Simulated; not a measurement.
# Au2H2Cl8, r2SCAN: a self-consistent calculation at fixed positions

Program: an electronic-structure code (development build), plane waves with its own PAW datasets. The cell is a known structure type with other elements put in, then strained and with its atoms displaced. It was generated, and needn't be a real material.

## Input

Lengths are in Å, energies in eV and positions fractional. Keys for the starting density, mixing and convergence are left out.

```yaml
crystal:
  lattice:
    - [0.012793, 5.619643, 0.005005]
    - [5.905543, -2.796317, 0.003479]
    - [1.940289, -0.00368, -9.078958]
  atoms:
    - { symbol: Au, position: [0.983638, 0.495001, 0.498278] }
    - { symbol: Au, position: [0.503558, 0.517966, 0.007106] }
    - { symbol: H, position: [0.22391, 0.999965, 0.75532] }
    - { symbol: H, position: [0.769365, 0.989052, 0.242806] }
    - { symbol: Cl, position: [0.767745, 0.108205, 0.579637] }
    - { symbol: Cl, position: [0.658377, 0.853361, 0.938968] }
    - { symbol: Cl, position: [0.220973, 0.867403, 0.428522] }
    - { symbol: Cl, position: [0.327892, 0.124357, 0.069176] }
    - { symbol: Cl, position: [0.747826, 0.559791, 0.633932] }
    - { symbol: Cl, position: [0.144035, 0.414246, 0.857726] }
    - { symbol: Cl, position: [0.285413, 0.457195, 0.364588] }
    - { symbol: Cl, position: [0.821478, 0.538701, 0.148879] }
kpoints:
  mp_grid: { grid: [4, 3, 2], shift: [0.0, 0.5, 0.5] }
magnetization:
  spin_polarized: false
scf:
  occupations: { method: fermi_dirac, width: 0.0707 }
  lower_state_search: "off"
hamiltonian:
  pseudopotentials: { kind: paw }
  xc: r2scan
basis:
  ecutwfc: 500
```

## Result

- Free energy: -35021.4930 eV per cell, -2918.4578 eV per atom (its zero depends on the PAW datasets)
- Energy extrapolated to zero smearing: -35021.4160 eV per cell
- Valence electrons: 96
- k-points at the start of the run: 12
- Spin: not polarised

Electrons near each atom are the smooth valence density's integral over a sphere (radii in Å: Au 1.40, H 0.66, Cl 1.28). The spheres may overlap, only waves up to 11 Å⁻¹ are summed, and the values aren't ionic charges.

| Atom | Electrons |
|---|---|
| Au 1 | 18.44 |
| Au 2 | 18.48 |
| H 3 | 0.32 |
| H 4 | 0.32 |
| Cl 5 | 6.19 |
| Cl 6 | 6.64 |
| Cl 7 | 6.25 |
| Cl 8 | 6.17 |
| Cl 9 | 6.46 |
| Cl 10 | 6.14 |
| Cl 11 | 6.25 |
| Cl 12 | 6.27 |

Long-wave Fourier components of the smooth valence density, as its integral over the cell times exp(-iG·r), in electrons:

| h k l | d, Å | Re | Im |
|---|---|---|---|
| 0 0 1 | 9.081 | -0.29 | -1.21 |
| 0 1 0 | 5.783 | -36.5 | 1.53 |
| 0 1 1 | 5.415 | 1.47 | 2.51 |
| 1 0 0 | 5.064 | 0.70 | 2.46 |
| 1 -1 0 | 5.045 | 0.26 | 0.28 |
| 1 0 1 | 4.601 | -39.5 | 0.74 |
| 1 -1 -1 | 4.594 | 41.6 | 3.23 |
| 0 0 2 | 4.540 | 37.7 | -1.61 |
| 0 1 -1 | 4.474 | -0.48 | -0.78 |
| 1 0 -1 | 4.264 | -23.6 | -2.90 |
| 1 -1 1 | 4.247 | 25.7 | 2.08 |
| 0 1 2 | 3.998 | -21.5 | 2.36 |
| 1 0 2 | 3.542 | 13.5 | 2.66 |
| 1 -1 -2 | 3.541 | 14.4 | 1.36 |

This state isn't known to be the ground state.
